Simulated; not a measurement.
# SbCs2Br6Na, a composed functional: a self-consistent calculation at fixed positions

Program: an electronic-structure code (development build), plane waves with its own PAW datasets. The cell is a known structure type with other elements put in, at an estimated volume. It was generated, and needn't be a real material.

## Input

Lengths are in Å, energies in eV and positions fractional. Keys for the starting density, mixing and convergence are left out.

```yaml
crystal:
  lattice:
    - [0.0, 5.449532, 5.449532]
    - [5.449532, 0.0, 5.449532]
    - [5.449532, 5.449532, 0.0]
  atoms:
    - { symbol: Sb, position: [0.5, 0.5, 0.5] }
    - { symbol: Cs, position: [0.25, 0.25, 0.25] }
    - { symbol: Cs, position: [0.75, 0.75, 0.75] }
    - { symbol: Br, position: [0.73859, 0.26141, 0.26141] }
    - { symbol: Br, position: [0.26141, 0.73859, 0.26141] }
    - { symbol: Br, position: [0.26141, 0.73859, 0.73859] }
    - { symbol: Br, position: [0.73859, 0.26141, 0.73859] }
    - { symbol: Br, position: [0.26141, 0.26141, 0.73859] }
    - { symbol: Br, position: [0.73859, 0.73859, 0.26141] }
    - { symbol: Na, position: [0.0, 0.0, 0.0] }
kpoints:
  mp_grid: { grid: [2, 2, 2], shift: [0, 0, 0] }
magnetization:
  spin_polarized: false
scf:
  occupations: { method: fermi_dirac }
hamiltonian:
  pseudopotentials: { kind: paw }
  xc:
    exchange: pbe
    correlation: pbe
    exx: { coeff: 0.332, omega: 0.176 }
total_charge: -1
basis:
  ecutwfc: 420
```

## Result

The hybrid ran on the mesh above. Its free energy and density were then corrected to a 3×3×3 mesh, by adding the change that a PBE run showed between the two meshes.

- Free energy: -36050.4874 eV per cell, -3605.0487 eV per atom (its zero depends on the PAW datasets)
- Valence electrons: 85
- k-points at the start of the run: 3
- Spin: not polarised

Electrons near each atom are the smooth valence density's integral over a sphere (radii in Å: Sb 1.40, Cs 1.40, Br 1.40, Na 1.40). The spheres may overlap, only waves up to 11 Å⁻¹ are summed, and the values aren't ionic charges.

| Atom | Electrons |
|---|---|
| Sb 1 | 13.27 |
| Cs 2 | 6.70 |
| Cs 3 | 6.70 |
| Br 4 | 6.22 |
| Br 5 | 6.22 |
| Br 6 | 6.22 |
| Br 7 | 6.22 |
| Br 8 | 6.22 |
| Br 9 | 6.22 |
| Na 10 | 8.39 |

Long-wave Fourier components of the smooth valence density, as its integral over the cell times exp(-iG·r), in electrons:

| h k l | d, Å | Re | Im |
|---|---|---|---|
| 0 0 1 | 6.293 | -7.17 | 0.00 |
| 0 1 0 | 6.293 | -7.17 | 0.00 |
| 1 0 0 | 6.293 | -7.17 | 0.00 |
| 1 1 1 | 6.293 | -7.17 | 0.00 |
| 0 1 1 | 5.449 | 19.1 | 0.00 |
| 1 0 1 | 5.449 | 19.1 | 0.00 |
| 1 1 0 | 5.449 | 19.1 | 0.00 |
| 0 1 -1 | 3.853 | 18.4 | 0.00 |
| 1 0 -1 | 3.853 | 18.4 | 0.00 |
| 1 1 2 | 3.853 | 18.4 | 0.00 |
| 1 2 1 | 3.853 | 18.4 | 0.00 |
| 1 -1 0 | 3.853 | 18.4 | 0.00 |
| 2 1 1 | 3.853 | 18.4 | 0.00 |
| 0 1 2 | 3.286 | -2.10 | 0.00 |

This state isn't known to be the ground state.
